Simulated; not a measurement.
# TlAlF4, a composed functional: a self-consistent calculation at fixed positions

Program: an electronic-structure code (development build), plane waves with its own PAW datasets. The cell is strained, with displaced atoms. It was generated, and needn't be a real material.

## Input

Lengths are in Å, energies in eV and positions fractional. Keys for the starting density, mixing and convergence are left out.

```yaml
crystal:
  lattice:
    - [3.482988, -0.004379, 0.007065]
    - [-0.004379, 3.499347, 0.018343]
    - [0.012467, 0.032367, 6.19726]
  atoms:
    - { symbol: Tl, position: [0.004961, 0.939999, 0.941064] }
    - { symbol: Al, position: [0.54587, 0.504986, 0.52124] }
    - { symbol: F, position: [0.475004, 0.034408, 0.52198] }
    - { symbol: F, position: [0.955064, 0.513568, 0.511376] }
    - { symbol: F, position: [0.461597, 0.499825, 0.201227] }
    - { symbol: F, position: [0.448691, 0.499129, 0.772182] }
kpoints:
  mp_grid: { grid: [5, 5, 3], shift: [0.5, 0.0, 0.5] }
magnetization:
  spin_polarized: false
scf:
  occupations: { method: fermi_dirac }
  lower_state_search: "off"
hamiltonian:
  pseudopotentials: { kind: paw }
  xc:
    exchange: { pbe: { weight: 1.0, kappa: 1.186, mu: 0.129 } }
    correlation: lyp
basis:
  ecutwfc: 420
```

## Result

- Free energy: -15010.7308 eV per cell, -2501.7885 eV per atom (its zero depends on the PAW datasets)
- Energy extrapolated to zero smearing: -15010.7308 eV per cell
- Valence electrons: 44
- k-points at the start of the run: 38
- Spin: not polarised

Electrons near each atom are the smooth valence density's integral over a sphere (radii in Å: Tl 1.40, Al 1.40, F 0.96). The spheres may overlap, only waves up to 11 Å⁻¹ are summed, and the values aren't ionic charges.

| Atom | Electrons |
|---|---|
| Tl 1 | 11.18 |
| Al 2 | 7.40 |
| F 3 | 6.87 |
| F 4 | 6.94 |
| F 5 | 6.68 |
| F 6 | 6.86 |

Long-wave Fourier components of the smooth valence density, as its integral over the cell times exp(-iG·r), in electrons:

| h k l | d, Å | Re | Im |
|---|---|---|---|
| 0 0 1 | 6.197 | -1.96 | 5.74 |
| 0 1 0 | 3.499 | -5.22 | 2.09 |
| 1 0 0 | 3.483 | -4.21 | -2.51 |
| 0 0 2 | 3.099 | 6.63 | 0.64 |
| 0 1 1 | 3.061 | 3.51 | 5.59 |
| 1 0 1 | 3.042 | 5.22 | 0.36 |
| 0 1 -1 | 3.033 | 5.02 | 0.63 |
| 1 0 -1 | 3.031 | 4.16 | -3.72 |
| 1 -1 0 | 2.472 | 5.41 | -3.15 |
| 1 1 0 | 2.465 | 4.92 | 3.81 |
| 0 1 2 | 2.332 | 9.99 | 4.85 |
| 1 0 2 | 2.320 | 11.4 | 8.36 |
| 1 0 -2 | 2.310 | 11.7 | -2.49 |
| 0 1 -2 | 2.308 | 12.8 | -3.24 |

This state isn't known to be the ground state.
